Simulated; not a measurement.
# LuGe2, a composed functional: a self-consistent calculation at fixed positions

Program: an electronic-structure code (development build), plane waves with its own PAW datasets. The cell is a known structure type with other elements put in, at an estimated volume. It was generated, and needn't be a real material.

## Input

Lengths are in Å, energies in eV and positions fractional. Keys for the starting density, mixing and convergence are left out.

```yaml
crystal:
  lattice:
    - [1.844738, 3.195175, 0.0]
    - [-1.844738, 3.195175, 0.0]
    - [0.0, 0.0, 4.479759]
  atoms:
    - { symbol: Lu, position: [0.0, 0.0, 0.0] }
    - { symbol: Ge, position: [0.3333, 0.3334, 0.5] }
    - { symbol: Ge, position: [0.6666, 0.6667, 0.5] }
kpoints:
  mp_grid: { grid: [6, 6, 4], shift: [0.0, 0.0, 0.0] }
magnetization:
  spin_polarized: false
scf:
  occupations: { method: gaussian, width: 0.1169 }
  lower_state_search: "off"
hamiltonian:
  pseudopotentials: { kind: paw }
  xc: { exchange: r2scan, correlation: pbesol }
basis:
  ecutwfc: 500
```

## Result

- Free energy: -23370.6889 eV per cell, -7790.2296 eV per atom (its zero depends on the PAW datasets)
- Energy extrapolated to zero smearing: -23370.6876 eV per cell
- Valence electrons: 53
- k-points at the start of the run: 39
- Spin: not polarised

Electrons near each atom are the smooth valence density's integral over a sphere (radii in Å: Lu 1.40, Ge 1.40). The spheres may overlap, only waves up to 11 Å⁻¹ are summed, and the values aren't ionic charges.

| Atom | Electrons |
|---|---|
| Lu 1 | 22.96 |
| Ge 2 | 14.01 |
| Ge 3 | 14.01 |

Long-wave Fourier components of the smooth valence density, as its integral over the cell times exp(-iG·r), in electrons:

| h k l | d, Å | Re | Im |
|---|---|---|---|
| 0 0 1 | 4.480 | -2.58 | 0.00 |
| 0 1 0 | 3.195 | 7.65 | 0.00 |
| 1 0 0 | 3.195 | 7.65 | 0.00 |
| 1 1 0 | 3.195 | 7.65 | 0.00 |
| 0 1 1 | 2.601 | 24.6 | 0.00 |
| 0 1 -1 | 2.601 | 24.6 | 0.00 |
| 1 0 1 | 2.601 | 24.6 | 0.00 |
| 1 0 -1 | 2.601 | 24.6 | 0.00 |
| 1 1 1 | 2.601 | 24.5 | 0.00 |
| 1 1 -1 | 2.601 | 24.5 | 0.00 |
| 0 0 2 | 2.240 | 29.9 | 0.00 |
| 1 -1 0 | 1.845 | 25.1 | 0.01 |
| 1 2 0 | 1.845 | 25.1 | 0.00 |
| 2 1 0 | 1.845 | 25.1 | 0.00 |

This state isn't known to be the ground state.
